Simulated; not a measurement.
# Co3GdB2, a composed functional: a self-consistent calculation at fixed positions

Program: an electronic-structure code (development build), plane waves with its own PAW datasets. The cell is strained, with displaced atoms. It was generated, and needn't be a real material.

## Input

Lengths are in Å, energies in eV and positions fractional. Keys for the starting density, mixing and convergence are left out.

```yaml
crystal:
  lattice:
    - [2.548428, 4.50023, -0.040981]
    - [-2.547741, 4.499833, -0.042443]
    - [0.000873, -0.028743, 3.045849]
  atoms:
    - { symbol: Co, position: [0.485457, 0.506462, 0.506326] }
    - { symbol: Co, position: [0.49785, 0.997008, 0.510854] }
    - { symbol: Co, position: [0.993611, 0.508163, 0.481757] }
    - { symbol: Gd, position: [0.992842, 0.014604, 0.006237] }
    - { symbol: B, position: [0.329248, 0.329775, 0.983682] }
    - { symbol: B, position: [0.6762, 0.663621, 0.989906] }
kpoints:
  mp_grid: { grid: [4, 4, 6], shift: [0.0, 0.0, 0.5] }
magnetization:
  spin_polarized: false
scf:
  occupations: { method: fermi_dirac, width: 0.0494 }
  lower_state_search: "off"
hamiltonian:
  pseudopotentials: { kind: paw }
  xc: { exchange: { pbe: 0.39, slater: 0.61 }, correlation: pbe }
basis:
  ecutwfc: 420
```

## Result

- Free energy: -24666.7837 eV per cell, -4111.1306 eV per atom (its zero depends on the PAW datasets)
- Energy extrapolated to zero smearing: -24666.6192 eV per cell
- Valence electrons: 75
- k-points at the start of the run: 48
- Spin: not polarised

Electrons near each atom are the smooth valence density's integral over a sphere (radii in Å: Co 1.39, Gd 1.40, B 1.15). The spheres may overlap, only waves up to 11 Å⁻¹ are summed, and the values aren't ionic charges.

| Atom | Electrons |
|---|---|
| Co 1 | 17.09 |
| Co 2 | 17.18 |
| Co 3 | 17.22 |
| Gd 4 | 15.96 |
| B 5 | 2.84 |
| B 6 | 2.85 |

Long-wave Fourier components of the smooth valence density, as its integral over the cell times exp(-iG·r), in electrons:

| h k l | d, Å | Re | Im |
|---|---|---|---|
| 1 1 0 | 4.499 | -3.25 | -0.22 |
| 1 0 0 | 4.435 | -2.88 | -0.29 |
| 0 1 0 | 4.434 | -3.09 | 0.33 |
| 0 0 1 | 3.046 | -24.5 | -0.24 |
| 2 1 0 | 2.585 | -0.46 | -1.51 |
| 1 2 0 | 2.585 | -0.66 | -2.64 |
| 1 -1 0 | 2.548 | -0.79 | 1.64 |
| 1 1 -1 | 2.544 | 19.3 | -1.31 |
| 0 1 -1 | 2.522 | 19.1 | -3.28 |
| 1 0 -1 | 2.521 | 19.2 | 4.13 |
| 1 1 1 | 2.500 | 18.9 | -0.21 |
| 1 0 1 | 2.500 | 19.3 | -1.82 |
| 0 1 1 | 2.499 | 19.1 | -0.86 |
| 2 2 0 | 2.250 | 38.4 | 0.81 |

This state isn't known to be the ground state.
